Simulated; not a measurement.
# Si4O2N4, HSE06: a self-consistent calculation at fixed positions

Program: an electronic-structure code (development build), plane waves with its own PAW datasets. The cell is strained, with displaced atoms. It was generated, and needn't be a real material.

## Input

Lengths are in Å, energies in eV and positions fractional. Keys for the starting density, mixing and convergence are left out.

```yaml
crystal:
  lattice:
    - [4.553056, 2.83988, 0.086496]
    - [4.487167, -2.733876, 0.023234]
    - [-0.060188, -0.055826, -4.874034]
  atoms:
    - { symbol: Si, position: [0.353472, 0.026808, 0.725638] }
    - { symbol: Si, position: [0.665501, 0.953802, 0.22055] }
    - { symbol: Si, position: [0.939336, 0.709434, 0.741117] }
    - { symbol: Si, position: [0.031537, 0.336064, 0.2371] }
    - { symbol: O, position: [0.192452, 0.795456, 0.788208] }
    - { symbol: O, position: [0.780338, 0.209574, 0.28244] }
    - { symbol: "N", position: [0.342102, 0.104882, 0.409449] }
    - { symbol: "N", position: [0.669114, 0.907284, 0.862922] }
    - { symbol: "N", position: [0.869532, 0.688615, 0.340367] }
    - { symbol: "N", position: [0.100236, 0.313767, 0.865318] }
kpoints:
  mp_grid: { grid: [2, 2, 2], shift: [0, 0, 0] }
magnetization:
  spin_polarized: false
scf:
  occupations: { method: fermi_dirac }
hamiltonian:
  pseudopotentials: { kind: paw }
  xc: hse06
basis:
  ecutwfc: 420
```

## Result

The hybrid ran on the mesh above. Its free energy and density were then corrected to a 4×4×4 mesh, by adding the change that a PBE run showed between the two meshes.

- Free energy: -5221.9096 eV per cell, -522.1910 eV per atom (its zero depends on the PAW datasets)
- Valence electrons: 48
- k-points at the start of the run: 8
- Spin: not polarised

Electrons near each atom are the smooth valence density's integral over a sphere (radii in Å: Si 1.40, O 0.95, N 1.02). The spheres may overlap, only waves up to 11 Å⁻¹ are summed, and the values aren't ionic charges.

| Atom | Electrons |
|---|---|
| Si 1 | 6.34 |
| Si 2 | 6.43 |
| Si 3 | 5.96 |
| Si 4 | 5.14 |
| O 5 | 5.90 |
| O 6 | 5.85 |
| N 7 | 5.40 |
| N 8 | 5.63 |
| N 9 | 5.50 |
| N 10 | 5.20 |

Long-wave Fourier components of the smooth valence density, as its integral over the cell times exp(-iG·r), in electrons:

| h k l | d, Å | Re | Im |
|---|---|---|---|
| 0 0 1 | 4.872 | 0.00 | 0.54 |
| 1 0 0 | 4.792 | 6.74 | 1.58 |
| 0 1 0 | 4.694 | 9.16 | 0.12 |
| 1 1 0 | 4.518 | -10.4 | 0.83 |
| 1 0 -1 | 3.473 | -8.84 | -0.18 |
| 0 1 1 | 3.391 | -8.56 | 2.51 |
| 0 1 -1 | 3.370 | 7.16 | -0.30 |
| 1 0 1 | 3.363 | 11.7 | 0.57 |
| 1 1 -1 | 3.353 | 0.40 | 0.40 |
| 1 1 1 | 3.274 | 1.03 | 0.32 |
| 1 -1 0 | 2.786 | -5.07 | -0.52 |
| 2 1 0 | 2.676 | -4.08 | -0.99 |
| 1 2 0 | 2.624 | -6.10 | 0.68 |
| 1 -1 -1 | 2.442 | 2.49 | 7.22 |

This state isn't known to be the ground state.
